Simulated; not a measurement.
# Cu2I2Se4, LDA +U with spin-orbit coupling: a self-consistent calculation at fixed positions

Program: an electronic-structure code (development build), plane waves with its own PAW datasets. The cell is a known structure type with other elements put in, then strained and with its atoms displaced. It was generated, and needn't be a real material.

## Input

Lengths are in Å, energies in eV and positions fractional. Keys for the starting density, mixing and convergence are left out.

```yaml
crystal:
  lattice:
    - [-0.196547, 6.114981, -0.078932]
    - [6.44354, -0.196547, -0.227804]
    - [3.346533, 3.036497, -6.011539]
  atoms:
    - { symbol: Cu, position: [0.993008, 0.992716, 0.016591], spin: 1, spin_axis: [0.44499, 0.40376, -0.79935] }
    - { symbol: Cu, position: [0.758765, 0.244581, 0.493956], spin: 1, spin_axis: [0.44499, 0.40376, -0.79935] }
    - { symbol: I, position: [0.509287, 0.49951, 0.000752] }
    - { symbol: I, position: [0.253837, 0.773849, 0.490463] }
    - { symbol: Se, position: [0.369335, 0.378472, 0.757418] }
    - { symbol: Se, position: [0.593104, 0.099717, 0.266726] }
    - { symbol: Se, position: [0.877932, 0.856149, 0.746031] }
    - { symbol: Se, position: [0.15483, 0.622339, 0.233406] }
kpoints:
  mp_grid: { grid: [4, 4, 3], shift: [0.5, 0.0, 0.5] }
magnetization:
  noncollinear: true
  spin_orbit: true
scf:
  occupations: { method: fermi_dirac }
hamiltonian:
  pseudopotentials: { kind: paw_fr }
  xc: lda
  hubbard:
    projectors: all-electron-ortho-atomic
    sites: [{ species: Cu, l: d, u_eff: 6.97 }]
basis:
  ecutwfc: 420
```

## Result

- Free energy: -49355.0570 eV per cell, -6169.3821 eV per atom (its zero depends on the PAW datasets)
- Energy extrapolated to zero smearing: -49354.9969 eV per cell
- Valence electrons: 136
- k-points at the start of the run: 48
- Spin: spinor wavefunctions, with every site's spin moment under 0.01 μB

Electrons near each atom are the smooth valence density's integral over a sphere (radii in Å: Cu 1.40, I 1.40, Se 1.40). The spheres may overlap, only waves up to 11 Å⁻¹ are summed, and the values aren't ionic charges.

| Atom | Electrons |
|---|---|
| Cu 1 | 18.19 |
| Cu 2 | 18.17 |
| I 3 | 15.16 |
| I 4 | 15.28 |
| Se 5 | 14.93 |
| Se 6 | 15.23 |
| Se 7 | 15.05 |
| Se 8 | 14.94 |

Eigenvalues of the Hubbard occupation matrices (spin and orbital together):

- Cu 1 3d: 0.99 0.99 0.99 0.99 0.99 0.99 1.00 1.00 1.00 1.00
- Cu 2 3d: 0.99 0.99 0.99 0.99 0.99 0.99 1.00 1.00 1.00 1.00

Long-wave Fourier components of the smooth valence density, as its integral over the cell times exp(-iG·r), in electrons:

| h k l | d, Å | Re | Im |
|---|---|---|---|
| 0 0 1 | 5.845 | 0.25 | -3.24 |
| 0 1 1 | 5.813 | -2.05 | 0.69 |
| 1 0 1 | 5.478 | 0.59 | -2.02 |
| 0 1 0 | 5.458 | 5.77 | 0.14 |
| 1 0 0 | 5.346 | 0.73 | 0.49 |
| 1 -1 0 | 4.573 | 0.32 | 0.13 |
| 1 1 1 | 4.289 | -0.31 | 1.38 |
| 1 -1 -1 | 3.657 | 51.8 | -47.9 |
| 1 1 2 | 3.580 | 57.0 | -50.1 |
| 1 -1 1 | 3.548 | 56.7 | 46.5 |
| 0 1 2 | 3.447 | 10.7 | -6.46 |
| 1 1 0 | 3.347 | 48.7 | 43.9 |
| 1 0 2 | 3.329 | 5.45 | 1.76 |
| 1 0 -1 | 3.241 | 7.58 | -7.38 |

This state isn't known to be the ground state.
